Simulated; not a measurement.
# NSH3, r2SCAN: a self-consistent calculation at fixed positions

Program: an electronic-structure code (development build), plane waves with its own PAW datasets. The system is an isolated atom, molecule or cluster in a periodic box.

## Input

Lengths are in Å, energies in eV and positions fractional. Keys for the starting density, mixing and convergence are left out.

```yaml
crystal:
  lattice:
    - [11.177297, 0.0, 0.0]
    - [0.0, 11.170112, 0.0]
    - [0.0, 0.0, 11.324569]
  atoms:
    - { symbol: "N", position: [0.501652173, 0.590551496, 0.536819262] }
    - { symbol: S, position: [0.553181853, 0.52566093, 0.403863989] }
    - { symbol: H, position: [0.530267158, 0.543328727, 0.596136011] }
    - { symbol: H, position: [0.409185309, 0.588025494, 0.524375542] }
    - { symbol: H, position: [0.590814691, 0.409448504, 0.445416544] }
kpoints:
  mp_grid: { grid: [1, 1, 1], shift: [0.0, 0.0, 0.0] }
magnetization:
  spin_polarized: false
scf:
  occupations: { method: fixed }
  lower_state_search: "off"
hamiltonian:
  pseudopotentials: { kind: paw }
  xc: r2scan
basis:
  ecutwfc: 500
```

## Result

- Free energy: -1337.8094 eV per cell, -267.5619 eV per atom (its zero depends on the PAW datasets)
- Valence electrons: 14
- k-points at the start of the run: 1
- Spin: not polarised

Electrons near each atom are the smooth valence density's integral over a sphere (radii in Å: N 1.02, S 1.32, H 0.66). The spheres may overlap, only waves up to 11 Å⁻¹ are summed, and the values aren't ionic charges.

| Atom | Electrons |
|---|---|
| N 1 | 5.42 |
| S 2 | 5.59 |
| H 3 | 1.18 |
| H 4 | 0.92 |
| H 5 | 0.68 |

Long-wave Fourier components of the smooth valence density, as its integral over the cell times exp(-iG·r), in electrons:

| h k l | d, Å | Re | Im |
|---|---|---|---|
| 0 0 1 | 11.325 | -12.0 | -1.84 |
| 1 0 0 | 11.177 | -12.8 | 2.15 |
| 0 1 0 | 11.170 | -12.2 | 3.88 |
| 1 0 1 | 7.955 | 12.1 | -0.21 |
| 1 0 -1 | 7.955 | 9.85 | -3.15 |
| 0 1 1 | 7.952 | 9.89 | -1.65 |
| 0 1 -1 | 7.952 | 10.9 | -5.33 |
| 1 1 0 | 7.901 | 11.1 | -5.64 |
| 1 -1 0 | 7.901 | 11.0 | 1.71 |
| 1 1 1 | 6.480 | -10.1 | 3.46 |
| 1 1 -1 | 6.480 | -9.04 | 6.25 |
| 1 -1 1 | 6.480 | -10.9 | -3.37 |
| 1 -1 -1 | 6.480 | -7.85 | -0.18 |
| 0 0 2 | 5.662 | 7.45 | 2.00 |

This state isn't known to be the ground state.
